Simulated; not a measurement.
# Al4Be8H4, a composed functional: a self-consistent calculation at fixed positions

Program: an electronic-structure code (development build), plane waves with its own PAW datasets. The cell is a known structure type with other elements put in, at an estimated volume. It was generated, and needn't be a real material.

## Input

Lengths are in Å, energies in eV and positions fractional. Keys for the starting density, mixing and convergence are left out.

```yaml
crystal:
  lattice:
    - [4.787916, 0.0, 0.0]
    - [2.393958, -4.605384, 0.0]
    - [0.468856, 0.0, -7.626414]
  atoms:
    - { symbol: Al, position: [0.32971, 0.73732, 0.42199] }
    - { symbol: Al, position: [0.93297, 0.73732, 0.07801] }
    - { symbol: Al, position: [0.67029, 0.26268, 0.57801] }
    - { symbol: Al, position: [0.06703, 0.26268, 0.92199] }
    - { symbol: Be, position: [0.96452, 0.77844, 0.41871] }
    - { symbol: Be, position: [0.25704, 0.77844, 0.08129] }
    - { symbol: Be, position: [0.03548, 0.22156, 0.58129] }
    - { symbol: Be, position: [0.74296, 0.22156, 0.91871] }
    - { symbol: Be, position: [0.43754, 0.63738, 0.643] }
    - { symbol: Be, position: [0.92508, 0.63738, 0.857] }
    - { symbol: Be, position: [0.56246, 0.36262, 0.357] }
    - { symbol: Be, position: [0.07492, 0.36262, 0.143] }
    - { symbol: H, position: [0.418, 0.88, 0.367] }
    - { symbol: H, position: [0.702, 0.88, 0.133] }
    - { symbol: H, position: [0.582, 0.12, 0.633] }
    - { symbol: H, position: [0.298, 0.12, 0.867] }
kpoints:
  mp_grid: { grid: [4, 4, 3], shift: [0.0, 0.0, 0.5] }
magnetization:
  spin_polarized: false
scf:
  occupations: { method: fermi_dirac, width: 0.0179 }
  lower_state_search: "off"
hamiltonian:
  pseudopotentials: { kind: paw }
  xc:
    exchange: { pbe: { weight: 1.0, kappa: 0.523, mu: 0.2539 } }
    correlation: lyp
basis:
  ecutwfc: 420
```

## Result

- Free energy: -2908.5143 eV per cell, -181.7821 eV per atom (its zero depends on the PAW datasets)
- Energy extrapolated to zero smearing: -2908.5115 eV per cell
- Valence electrons: 32
- k-points at the start of the run: 17
- Spin: not polarised

Electrons near each atom are the smooth valence density's integral over a sphere (radii in Å: Al 1.40, Be 1.31, H 0.66). The spheres may overlap, only waves up to 11 Å⁻¹ are summed, and the values aren't ionic charges.

| Atom | Electrons |
|---|---|
| Al 1 | 3.94 |
| Al 2 | 3.94 |
| Al 3 | 3.94 |
| Al 4 | 3.94 |
| Be 5 | 1.92 |
| Be 6 | 1.92 |
| Be 7 | 1.92 |
| Be 8 | 1.92 |
| Be 9 | 2.22 |
| Be 10 | 2.22 |
| Be 11 | 2.22 |
| Be 12 | 2.22 |
| H 13 | 0.92 |
| H 14 | 0.92 |
| H 15 | 0.92 |
| H 16 | 0.92 |

Long-wave Fourier components of the smooth valence density, as its integral over the cell times exp(-iG·r), in electrons:

| h k l | d, Å | Re | Im |
|---|---|---|---|
| 0 1 0 | 4.605 | -0.27 | 0.00 |
| 1 0 0 | 4.242 | 1.25 | 0.00 |
| 1 1 0 | 4.242 | 1.25 | 0.00 |
| 0 1 1 | 3.942 | 3.70 | 0.00 |
| 0 1 -1 | 3.942 | -3.70 | 0.00 |
| 0 0 2 | 3.813 | 3.53 | 0.00 |
| 1 0 1 | 3.796 | 3.52 | 0.00 |
| 1 1 1 | 3.796 | -3.52 | 0.00 |
| 1 0 -1 | 3.624 | 4.67 | 0.00 |
| 1 1 -1 | 3.624 | -4.67 | 0.00 |
| 1 0 2 | 2.916 | 2.58 | 0.00 |
| 1 1 2 | 2.916 | 2.58 | 0.00 |
| 1 0 -2 | 2.762 | -0.49 | 0.00 |
| 1 1 -2 | 2.762 | -0.49 | 0.00 |

This state isn't known to be the ground state.
